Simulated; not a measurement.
# Ce4Au4Sb4, PBE: a self-consistent calculation at fixed positions

Program: an electronic-structure code (development build), plane waves with its own PAW datasets. The cell is a known structure type with other elements put in, then strained and with its atoms displaced. It was generated, and needn't be a real material.

## Input

Lengths are in Å, energies in eV and positions fractional. Keys for the starting density, mixing and convergence are left out.

```yaml
crystal:
  lattice:
    - [7.814897, -0.038121, -0.176377]
    - [-0.040292, 8.323679, 0.001036]
    - [-0.110113, 0.000612, 4.876673]
  atoms:
    - { symbol: Ce, position: [0.485595, 0.194588, 0.719985] }
    - { symbol: Ce, position: [0.514612, 0.796562, 0.255349] }
    - { symbol: Ce, position: [0.014619, 0.702499, 0.226426] }
    - { symbol: Ce, position: [0.980757, 0.276771, 0.767405] }
    - { symbol: Au, position: [0.713621, 0.580549, 0.773363] }
    - { symbol: Au, position: [0.30092, 0.413151, 0.25599] }
    - { symbol: Au, position: [0.793, 0.088438, 0.247692] }
    - { symbol: Au, position: [0.197608, 0.902104, 0.725171] }
    - { symbol: Sb, position: [0.801595, 0.903206, 0.738243] }
    - { symbol: Sb, position: [0.193315, 0.08966, 0.271116] }
    - { symbol: Sb, position: [0.688228, 0.41696, 0.275187] }
    - { symbol: Sb, position: [0.319202, 0.585175, 0.758274] }
kpoints:
  mp_grid: { grid: [3, 2, 4], shift: [0.5, 0.0, 0.5] }
magnetization:
  spin_polarized: false
scf:
  occupations: { method: fermi_dirac }
  lower_state_search: "off"
hamiltonian:
  pseudopotentials: { kind: paw }
  xc: pbe
basis:
  ecutwfc: 420
```

## Result

- Free energy: -104845.8582 eV per cell, -8737.1548 eV per atom (its zero depends on the PAW datasets)
- Energy extrapolated to zero smearing: -104845.2339 eV per cell
- Valence electrons: 184
- k-points at the start of the run: 12
- Spin: not polarised

Electrons near each atom are the smooth valence density's integral over a sphere (radii in Å: Ce 1.40, Au 1.40, Sb 1.40). The spheres may overlap, only waves up to 11 Å⁻¹ are summed, and the values aren't ionic charges.

| Atom | Electrons |
|---|---|
| Ce 1 | 9.28 |
| Ce 2 | 9.28 |
| Ce 3 | 9.27 |
| Ce 4 | 9.27 |
| Au 5 | 17.88 |
| Au 6 | 17.86 |
| Au 7 | 17.86 |
| Au 8 | 17.87 |
| Sb 9 | 13.17 |
| Sb 10 | 13.18 |
| Sb 11 | 13.15 |
| Sb 12 | 13.14 |

Long-wave Fourier components of the smooth valence density, as its integral over the cell times exp(-iG·r), in electrons:

| h k l | d, Å | Re | Im |
|---|---|---|---|
| 0 1 0 | 8.323 | -0.20 | 0.82 |
| 1 0 0 | 7.809 | -0.98 | 1.46 |
| 1 -1 0 | 5.723 | 21.6 | -1.21 |
| 1 1 0 | 5.667 | 22.1 | 0.49 |
| 0 0 1 | 4.873 | -3.98 | -0.25 |
| 1 0 -1 | 4.220 | 3.10 | 2.13 |
| 0 1 -1 | 4.205 | 22.5 | 2.52 |
| 0 1 1 | 4.205 | -32.4 | 2.87 |
| 0 2 0 | 4.162 | 21.8 | -0.79 |
| 1 0 1 | 4.053 | 0.97 | 4.85 |
| 2 0 0 | 3.904 | -52.9 | 1.34 |
| 1 -1 -1 | 3.772 | -13.0 | 4.33 |
| 1 1 -1 | 3.756 | -14.5 | -0.43 |
| 1 -2 0 | 3.688 | -14.0 | 2.77 |

This state isn't known to be the ground state.
